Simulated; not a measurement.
# ClCs2I6, r2SCAN: a self-consistent calculation at fixed positions

Program: an electronic-structure code (development build), plane waves with its own PAW datasets. The cell is a known structure type with other elements put in, at an estimated volume. It was generated, and needn't be a real material.

## Input

Lengths are in Å, energies in eV and positions fractional. Keys for the starting density, mixing and convergence are left out.

```yaml
crystal:
  lattice:
    - [-4.592335, 4.592335, 4.721618]
    - [4.592335, -4.592335, 4.721618]
    - [4.592335, 4.592335, -4.721618]
  atoms:
    - { symbol: Cl, position: [0.0, 0.0, 0.0] }
    - { symbol: Cs, position: [0.75, 0.25, 0.5] }
    - { symbol: Cs, position: [0.25, 0.75, 0.5] }
    - { symbol: I, position: [0.79379, 0.79379, 0.58758] }
    - { symbol: I, position: [0.79379, 0.20621, 0.0] }
    - { symbol: I, position: [0.20621, 0.20621, 0.41242] }
    - { symbol: I, position: [0.20621, 0.79379, 0.0] }
    - { symbol: I, position: [0.65006, 0.65006, 0.0] }
    - { symbol: I, position: [0.34994, 0.34994, 0.0] }
kpoints:
  mp_grid: { grid: [3, 3, 3], shift: [0.5, 0.5, 0.5] }
magnetization:
  spin_polarized: false
scf:
  occupations: { method: cold, width: 0.0215 }
  lower_state_search: "off"
hamiltonian:
  pseudopotentials: { kind: paw }
  xc: r2scan
basis:
  ecutwfc: 500
```

## Result

- Free energy: -57628.7367 eV per cell, -6403.1930 eV per atom (its zero depends on the PAW datasets)
- Energy extrapolated to zero smearing: -57628.7353 eV per cell
- Valence electrons: 127
- k-points at the start of the run: 6
- Spin: not polarised

Electrons near each atom are the smooth valence density's integral over a sphere (radii in Å: Cl 1.28, Cs 1.40, I 1.40). The spheres may overlap, only waves up to 11 Å⁻¹ are summed, and the values aren't ionic charges.

| Atom | Electrons |
|---|---|
| Cl 1 | 6.16 |
| Cs 2 | 6.67 |
| Cs 3 | 6.67 |
| I 4 | 15.06 |
| I 5 | 15.06 |
| I 6 | 15.06 |
| I 7 | 15.06 |
| I 8 | 14.99 |
| I 9 | 14.99 |

Long-wave Fourier components of the smooth valence density, as its integral over the cell times exp(-iG·r), in electrons:

| h k l | d, Å | Re | Im |
|---|---|---|---|
| 0 1 0 | 6.584 | 4.68 | 0.00 |
| 0 1 -1 | 6.584 | 4.68 | 0.00 |
| 1 0 0 | 6.584 | 4.68 | 0.00 |
| 1 0 -1 | 6.584 | 4.68 | 0.00 |
| 0 0 1 | 6.495 | 26.7 | 0.00 |
| 1 -1 0 | 6.495 | 26.7 | 0.00 |
| 1 1 -1 | 4.722 | 39.6 | 0.00 |
| 1 -1 1 | 4.592 | -3.44 | 0.00 |
| 1 -1 -1 | 4.592 | -3.44 | 0.00 |
| 0 2 -1 | 3.819 | 9.20 | 0.00 |
| 1 1 0 | 3.819 | 9.20 | 0.00 |
| 1 1 -2 | 3.819 | 9.20 | 0.00 |
| 2 0 -1 | 3.819 | 9.20 | 0.00 |
| 0 1 1 | 3.767 | -20.8 | 0.00 |

This state isn't known to be the ground state.
